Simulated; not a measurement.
# CsClO3, a composed functional: a self-consistent calculation at fixed positions

Program: an electronic-structure code (development build), plane waves with its own PAW datasets. The cell matches entry 3000228 of the Crystallography Open Database, at 0.976 times its volume per atom.

## Input

Lengths are in Å, energies in eV and positions fractional. Keys for the starting density, mixing and convergence are left out.

```yaml
crystal:
  lattice:
    - [3.18577188, 1.83930718, 2.72886356]
    - [-3.18577188, 1.83930718, 2.72886356]
    - [0.0, -3.67861436, 2.72886356]
  atoms:
    - { symbol: Cs, position: [0.0, 0.0, 0.0] }
    - { symbol: Cl, position: [0.4652, 0.4652, 0.4652] }
    - { symbol: O, position: [0.5216, 0.1505, 0.5216] }
    - { symbol: O, position: [0.5216, 0.5216, 0.1505] }
    - { symbol: O, position: [0.1505, 0.5216, 0.5216] }
kpoints:
  mp_grid: { grid: [4, 4, 4], shift: [0.5, 0.5, 0.5] }
magnetization:
  spin_polarized: false
scf:
  occupations: { method: fermi_dirac, width: 0.0178 }
  lower_state_search: "off"
hamiltonian:
  pseudopotentials: { kind: paw }
  xc: { exchange: { slater: 0.82, b88: 0.18 }, correlation: lda }
basis:
  ecutwfc: 420
```

## Result

- Free energy: -8278.0765 eV per cell, -1655.6153 eV per atom (its zero depends on the PAW datasets)
- Energy extrapolated to zero smearing: -8278.0765 eV per cell
- Valence electrons: 34
- k-points at the start of the run: 10
- Spin: not polarised

Electrons near each atom are the smooth valence density's integral over a sphere (radii in Å: Cs 1.40, Cl 1.28, O 0.95). The spheres may overlap, only waves up to 11 Å⁻¹ are summed, and the values aren't ionic charges.

| Atom | Electrons |
|---|---|
| Cs 1 | 6.68 |
| Cl 2 | 9.27 |
| O 3 | 5.90 |
| O 4 | 5.90 |
| O 5 | 5.90 |

Long-wave Fourier components of the smooth valence density, as its integral over the cell times exp(-iG·r), in electrons:

| h k l | d, Å | Re | Im |
|---|---|---|---|
| 0 0 1 | 4.576 | -6.74 | -3.87 |
| 0 1 0 | 4.576 | -6.74 | -3.87 |
| 1 0 0 | 4.576 | -6.74 | -3.87 |
| 1 0 1 | 3.288 | 6.88 | 8.40 |
| 1 1 0 | 3.288 | 6.88 | 8.40 |
| 0 1 1 | 3.288 | 6.88 | 8.40 |
| 0 1 -1 | 3.186 | 4.97 | 0.00 |
| 1 0 -1 | 3.186 | 4.97 | 0.00 |
| 1 -1 0 | 3.186 | 4.97 | 0.00 |
| 1 1 1 | 2.729 | 4.52 | -13.1 |
| 1 -1 1 | 2.615 | 7.51 | -4.49 |
| 1 1 -1 | 2.615 | 7.51 | -4.49 |
| 1 -1 -1 | 2.615 | 7.51 | 4.49 |
| 0 0 2 | 2.288 | 8.77 | -4.63 |

This state isn't known to be the ground state.
